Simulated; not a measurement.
# Mg6Gd6Pt6, PBE: a self-consistent calculation at fixed positions

Program: an electronic-structure code (development build), plane waves with its own PAW datasets. The cell is a slab in vacuum. It was generated, and needn't be a real material.

## Input

Lengths are in Å, energies in eV and positions fractional. Keys for the starting density, mixing and convergence are left out.

```yaml
crystal:
  lattice:
    - [4.183546, 0.0, 0.0]
    - [0.106073, -7.062877, 0.0]
    - [0.0, 0.0, 22.490412]
  atoms:
    - { symbol: Mg, position: [0.492005, 0.808287, 0.133684] }
    - { symbol: Mg, position: [0.501479, 0.332889, 0.413305] }
    - { symbol: Mg, position: [0.504743, 0.801912, 0.275502] }
    - { symbol: Mg, position: [0.526845, 0.356633, 0.553555] }
    - { symbol: Mg, position: [0.488269, 0.439206, 0.204475] }
    - { symbol: Mg, position: [0.48772, 0.987382, 0.485405] }
    - { symbol: Gd, position: [0.986462, 0.93173, 0.033162] }
    - { symbol: Gd, position: [0.006456, 0.513227, 0.320864] }
    - { symbol: Gd, position: [0.004787, 0.455963, 0.085168] }
    - { symbol: Gd, position: [0.97606, 0.000442, 0.369645] }
    - { symbol: Gd, position: [0.995949, 0.09874, 0.196289] }
    - { symbol: Gd, position: [0.009147, 0.637524, 0.481811] }
    - { symbol: Pt, position: [0.014202, 0.680635, 0.199469] }
    - { symbol: Pt, position: [0.012789, 0.243935, 0.490406] }
    - { symbol: Pt, position: [0.471302, 0.63964, 0.014329] }
    - { symbol: Pt, position: [0.501835, 0.190941, 0.298799] }
    - { symbol: Pt, position: [0.50954, 0.164823, 0.107037] }
    - { symbol: Pt, position: [0.531122, 0.706845, 0.392552] }
kpoints:
  mp_grid: { grid: [4, 3, 1], shift: [0.5, 0.0, 0.0] }
magnetization:
  spin_polarized: false
scf:
  occupations: { method: fermi_dirac }
  lower_state_search: "off"
hamiltonian:
  pseudopotentials: { kind: paw }
  xc: pbe
basis:
  ecutwfc: 420
```

## Result

- Free energy: -142644.0589 eV per cell, -7924.6699 eV per atom (its zero depends on the PAW datasets)
- Energy extrapolated to zero smearing: -142641.4212 eV per cell
- Valence electrons: 276
- k-points at the start of the run: 6
- Spin: not polarised

Electrons near each atom are the smooth valence density's integral over a sphere (radii in Å: Mg 1.40, Gd 1.40, Pt 1.40). The spheres may overlap, only waves up to 11 Å⁻¹ are summed, and the values aren't ionic charges.

| Atom | Electrons |
|---|---|
| Mg 1 | 9.20 |
| Mg 2 | 9.17 |
| Mg 3 | 9.14 |
| Mg 4 | 8.96 |
| Mg 5 | 9.16 |
| Mg 6 | 9.03 |
| Gd 7 | 15.83 |
| Gd 8 | 15.93 |
| Gd 9 | 15.89 |
| Gd 10 | 15.92 |
| Gd 11 | 15.90 |
| Gd 12 | 15.93 |
| Pt 13 | 17.07 |
| Pt 14 | 17.04 |
| Pt 15 | 16.91 |
| Pt 16 | 17.01 |
| Pt 17 | 17.03 |
| Pt 18 | 17.10 |

Long-wave Fourier components of the smooth valence density, as the integral over the cell of the density times exp(-iG·r), in electrons:

| h k l | d, Å | Re | Im |
|---|---|---|---|
| 0 0 1 | 22.490 | -18.6 | -149 |
| 0 0 2 | 11.245 | 32.2 | -7.16 |
| 0 0 3 | 7.497 | -12.3 | -41.7 |
| 0 1 0 | 7.063 | -8.54 | 3.37 |
| 0 1 1 | 6.738 | 9.49 | 16.4 |
| 0 1 -1 | 6.738 | 2.05 | 19.8 |
| 0 1 2 | 5.981 | -17.9 | 4.82 |
| 0 1 -2 | 5.981 | 4.27 | 2.86 |
| 0 0 4 | 5.623 | 19.3 | -14.4 |
| 0 1 3 | 5.141 | 8.71 | 15.6 |
| 0 1 -3 | 5.141 | -6.89 | 26.2 |
| 0 0 5 | 4.498 | -7.92 | -7.30 |
| 0 1 4 | 4.399 | -25.2 | 12.8 |
| 0 1 -4 | 4.399 | 11.1 | 3.59 |

This state isn't known to be the ground state. Spin polarisation was switched off, and a magnetic state may lie much lower.
